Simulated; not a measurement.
# EuCl2, PBEsol +U: a self-consistent calculation at fixed positions

Program: an electronic-structure code (development build), plane waves with its own PAW datasets. The cell is a known structure type with other elements put in, at an estimated volume. It was generated, and needn't be a real material.

## Input

Lengths are in Å, energies in eV and positions fractional. Keys for the starting density, mixing and convergence are left out.

```yaml
crystal:
  lattice:
    - [0.0, 3.42056498, 3.42056498]
    - [3.42056498, 0.0, 3.42056498]
    - [3.42056498, 3.42056498, 0.0]
  atoms:
    - { symbol: Eu, position: [0.0, 0.0, 0.0], spin: 7.0 }
    - { symbol: Cl, position: [0.25, 0.25, 0.25] }
    - { symbol: Cl, position: [0.75, 0.75, 0.75] }
kpoints:
  mp_grid: { grid: [5, 5, 5], shift: [0.0, 0.0, 0.0] }
magnetization:
  spin_polarized: true
scf:
  occupations: { method: fermi_dirac, width: 0.0411 }
hamiltonian:
  pseudopotentials: { kind: paw }
  xc: pbesol
  hubbard:
    projectors: all-electron-ortho-atomic
    sites: [{ species: Eu, l: f, u_eff: 6.73 }]
basis:
  ecutwfc: 420
```

## Result

- Free energy: -10793.0683 eV per cell, -3597.6894 eV per atom (its zero depends on the PAW datasets)
- Energy extrapolated to zero smearing: -10793.0683 eV per cell
- Valence electrons: 31
- k-points at the start of the run: 10
- Spin: collinear
- Total spin moment of the cell: about 7.0 μB

Electrons near each atom are the smooth valence density's integral over a sphere (radii in Å: Eu 1.40, Cl 1.28). The spheres may overlap, only waves up to 11 Å⁻¹ are summed, and the values aren't ionic charges. The spin moments are the program's own, from other spheres that don't overlap.

| Atom | Electrons | Spin moment, μB |
|---|---|---|
| Eu 1 | 14.82 | 6.89 |
| Cl 2 | 6.25 | -0.02 |
| Cl 3 | 6.25 | -0.02 |

Eigenvalues of the Hubbard occupation matrices (spin up; spin down):

- Eu 1 4f: 1.00 1.00 1.00 1.00 1.00 1.00 1.00; 0.00 0.00 0.00 0.00 0.00 0.00 0.00

Long-wave Fourier components of the smooth valence density, as the integral over the cell of the density times exp(-iG·r), in electrons:

| h k l | d, Å | Re | Im |
|---|---|---|---|
| 0 1 0 | 3.950 | 11.9 | 0.00 |
| 1 0 0 | 3.950 | 11.9 | 0.00 |
| 0 0 1 | 3.950 | 11.9 | 0.00 |
| 1 1 1 | 3.950 | 11.9 | 0.00 |
| 0 1 1 | 3.421 | 2.51 | 0.00 |
| 1 0 1 | 3.421 | 2.51 | 0.00 |
| 1 1 0 | 3.421 | 2.51 | 0.00 |
| 1 -1 0 | 2.419 | 12.7 | 0.00 |
| 0 1 -1 | 2.419 | 12.7 | 0.00 |
| 1 0 -1 | 2.419 | 12.7 | 0.00 |
| 1 2 1 | 2.419 | 12.7 | 0.00 |
| 2 1 1 | 2.419 | 12.7 | 0.00 |
| 1 1 2 | 2.419 | 12.7 | 0.00 |
| 1 -1 1 | 2.063 | 6.39 | 0.00 |

This state isn't known to be the ground state.
